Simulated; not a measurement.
# Cd2Rb6, PBE: a self-consistent calculation at fixed positions

Program: an electronic-structure code (development build), plane waves with its own PAW datasets. The cell is a known structure type with other elements put in, then strained and with its atoms displaced. It was generated, and needn't be a real material.

## Input

Lengths are in Å, energies in eV and positions fractional. Keys for the starting density, mixing and convergence are left out.

```yaml
crystal:
  lattice:
    - [5.956051, -0.107302, -0.052079]
    - [-3.070952, 5.252145, 0.029307]
    - [-0.092334, 0.00669, 10.82871]
  atoms:
    - { symbol: Cd, position: [0.342901, 0.644619, 0.23812] }
    - { symbol: Cd, position: [0.683644, 0.342959, 0.733011] }
    - { symbol: Rb, position: [0.012845, 0.992223, 0.24076] }
    - { symbol: Rb, position: [0.990187, 0.963954, 0.730038] }
    - { symbol: Rb, position: [0.303804, 0.642719, 0.569142] }
    - { symbol: Rb, position: [0.665669, 0.333946, 0.099703] }
    - { symbol: Rb, position: [0.355663, 0.685356, 0.929415] }
    - { symbol: Rb, position: [0.629825, 0.330324, 0.415776] }
kpoints:
  mp_grid: { grid: [4, 4, 2], shift: [0.5, 0.0, 0.5] }
magnetization:
  spin_polarized: false
scf:
  occupations: { method: fermi_dirac }
  lower_state_search: "off"
hamiltonian:
  pseudopotentials: { kind: paw }
  xc: pbe
basis:
  ecutwfc: 420
```

## Result

- Free energy: -36111.0294 eV per cell, -4513.8787 eV per atom (its zero depends on the PAW datasets)
- Energy extrapolated to zero smearing: -36110.9574 eV per cell
- Valence electrons: 94
- k-points at the start of the run: 16
- Spin: not polarised

Electrons near each atom are the smooth valence density's integral over a sphere (radii in Å: Cd 1.40, Rb 1.40). The spheres may overlap, only waves up to 11 Å⁻¹ are summed, and the values aren't ionic charges.

| Atom | Electrons |
|---|---|
| Cd 1 | 18.74 |
| Cd 2 | 18.71 |
| Rb 3 | 7.49 |
| Rb 4 | 7.49 |
| Rb 5 | 7.48 |
| Rb 6 | 7.48 |
| Rb 7 | 7.47 |
| Rb 8 | 7.49 |

Long-wave Fourier components of the smooth valence density, as its integral over the cell times exp(-iG·r), in electrons:

| h k l | d, Å | Re | Im |
|---|---|---|---|
| 0 0 1 | 10.828 | -1.65 | -2.11 |
| 0 0 2 | 5.414 | -33.7 | -9.21 |
| 1 -1 0 | 5.247 | -13.8 | -0.71 |
| 0 1 0 | 5.196 | -20.4 | 0.74 |
| 1 0 0 | 5.087 | -17.4 | 0.34 |
| 1 -1 -1 | 4.751 | -19.9 | 7.32 |
| 1 -1 1 | 4.693 | 19.1 | -0.01 |
| 0 1 1 | 4.686 | 16.9 | 4.97 |
| 0 1 -1 | 4.683 | -14.6 | 1.86 |
| 1 0 -1 | 4.630 | 19.3 | -5.35 |
| 1 0 1 | 4.579 | -20.9 | 2.43 |
| 1 -1 -2 | 3.797 | -1.31 | -0.11 |
| 0 1 2 | 3.750 | 0.43 | 3.67 |
| 0 1 -2 | 3.747 | 3.43 | -1.34 |

This state isn't known to be the ground state.
